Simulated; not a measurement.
# Li4Cl4, PBE: a self-consistent calculation at fixed positions

Program: an electronic-structure code (development build), plane waves with its own PAW datasets. The cell is strained, with displaced atoms. It was generated, and needn't be a real material.

## Input

Lengths are in Å, energies in eV and positions fractional. Keys for the starting density, mixing and convergence are left out.

```yaml
crystal:
  lattice:
    - [-4.909595, -0.212111, -0.036862]
    - [0.036862, 0.027955, 4.966891]
    - [2.685339, 5.094934, 2.529831]
  atoms:
    - { symbol: Li, position: [0.031461, 0.981658, 0.997722] }
    - { symbol: Li, position: [0.536698, 0.502235, 0.993691] }
    - { symbol: Li, position: [0.762607, 0.732429, 0.504086] }
    - { symbol: Li, position: [0.277334, 0.278361, 0.509648] }
    - { symbol: Cl, position: [0.710263, 0.259407, 0.483167] }
    - { symbol: Cl, position: [0.266824, 0.727332, 0.518832] }
    - { symbol: Cl, position: [0.984686, 0.485847, 0.015559] }
    - { symbol: Cl, position: [0.495479, 0.054525, 0.971962] }
kpoints:
  mp_grid: { grid: [4, 4, 4], shift: [0.0, 0.0, 0.0] }
magnetization:
  spin_polarized: false
scf:
  occupations: { method: fermi_dirac, width: 0.1479 }
  lower_state_search: "off"
hamiltonian:
  pseudopotentials: { kind: paw }
  xc: pbe
basis:
  ecutwfc: 420
```

## Result

- Free energy: -5150.5375 eV per cell, -643.8172 eV per atom (its zero depends on the PAW datasets)
- Energy extrapolated to zero smearing: -5150.5375 eV per cell
- Valence electrons: 40
- k-points at the start of the run: 36
- Spin: not polarised

Electrons near each atom are the smooth valence density's integral over a sphere (radii in Å: Li 1.40, Cl 1.28). The spheres may overlap, only waves up to 11 Å⁻¹ are summed, and the values aren't ionic charges.

| Atom | Electrons |
|---|---|
| Li 1 | 2.79 |
| Li 2 | 3.18 |
| Li 3 | 2.78 |
| Li 4 | 3.17 |
| Cl 5 | 6.32 |
| Cl 6 | 6.32 |
| Cl 7 | 6.33 |
| Cl 8 | 6.32 |

Long-wave Fourier components of the smooth valence density, as its integral over the cell times exp(-iG·r), in electrons:

| h k l | d, Å | Re | Im |
|---|---|---|---|
| 0 0 1 | 4.961 | -0.04 | 0.84 |
| 1 0 -1 | 4.548 | 0.81 | 2.01 |
| 0 1 1 | 4.459 | 0.51 | -0.63 |
| 0 1 0 | 4.423 | -2.02 | -1.98 |
| 1 0 0 | 4.248 | -2.01 | 0.30 |
| 1 -1 -1 | 3.511 | -0.16 | -1.98 |
| 1 1 0 | 3.462 | 0.25 | 1.48 |
| 1 -1 -2 | 2.964 | -6.85 | -2.31 |
| 1 1 -1 | 2.913 | -5.99 | -1.31 |
| 1 0 -2 | 2.856 | 0.31 | 2.18 |
| 1 -1 0 | 2.778 | -5.23 | -2.68 |
| 1 1 1 | 2.771 | -5.51 | -1.73 |
| 0 1 2 | 2.766 | 0.09 | 0.60 |
| 0 1 -1 | 2.740 | 1.40 | -1.75 |

This state isn't known to be the ground state.
